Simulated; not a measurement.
# LuCo2Si, a composed functional: a self-consistent calculation at fixed positions

Program: an electronic-structure code (development build), plane waves with its own PAW datasets. The cell is a known structure type with other elements put in, then strained and with its atoms displaced. It was generated, and needn't be a real material.

## Input

Lengths are in Å, energies in eV and positions fractional. Keys for the starting density, mixing and convergence are left out.

```yaml
crystal:
  lattice:
    - [-0.056443, 3.134535, 3.112253]
    - [2.955239, 0.059106, 2.996704]
    - [2.950548, 3.014295, 0.063797]
  atoms:
    - { symbol: Lu, position: [0.496037, 0.499983, 0.5057] }
    - { symbol: Co, position: [0.261168, 0.255392, 0.242031] }
    - { symbol: Co, position: [0.755055, 0.756033, 0.734341] }
    - { symbol: Si, position: [0.996273, 0.005279, 0.00227] }
kpoints:
  mp_grid: { grid: [3, 3, 3], shift: [0, 0, 0] }
magnetization:
  spin_polarized: false
scf:
  occupations: { method: cold, width: 0.1328 }
hamiltonian:
  pseudopotentials: { kind: paw }
  xc: { preset: r2scan0, exx: 0.087 }
basis:
  ecutwfc: 500
```

## Result

The hybrid ran on the mesh above. Its free energy and density were then corrected to a 5×5×5 mesh, by adding the change that an r2SCAN run showed between the two meshes.

- Free energy: -25642.5053 eV per cell, -6410.6263 eV per atom (its zero depends on the PAW datasets)
- Valence electrons: 63
- k-points at the start of the run: 14
- Spin: not polarised

Electrons near each atom are the smooth valence density's integral over a sphere (radii in Å: Lu 1.40, Co 1.39, Si 1.40). The spheres may overlap, only waves up to 11 Å⁻¹ are summed, and the values aren't ionic charges.

| Atom | Electrons |
|---|---|
| Lu 1 | 23.43 |
| Co 2 | 16.94 |
| Co 3 | 16.95 |
| Si 4 | 3.49 |

Long-wave Fourier components of the smooth valence density, as its integral over the cell times exp(-iG·r), in electrons:

| h k l | d, Å | Re | Im |
|---|---|---|---|
| 1 0 0 | 3.594 | -17.9 | -0.41 |
| 1 1 1 | 3.505 | -16.1 | 0.15 |
| 0 1 0 | 3.417 | -17.0 | -0.05 |
| 0 0 1 | 3.410 | -17.7 | 0.59 |
| 1 0 1 | 3.040 | -6.99 | -0.78 |
| 1 1 0 | 3.018 | -6.95 | 2.65 |
| 0 1 1 | 2.980 | -7.07 | -1.65 |
| 2 1 1 | 2.208 | 34.7 | -1.13 |
| 1 -1 0 | 2.149 | 33.9 | 0.03 |
| 1 0 -1 | 2.138 | 33.6 | -1.73 |
| 1 1 2 | 2.108 | 33.1 | 0.62 |
| 1 2 1 | 2.104 | 33.2 | -1.12 |
| 0 1 -1 | 2.082 | 32.7 | -1.71 |
| 2 0 1 | 1.872 | -10.7 | -0.19 |

This state isn't known to be the ground state.
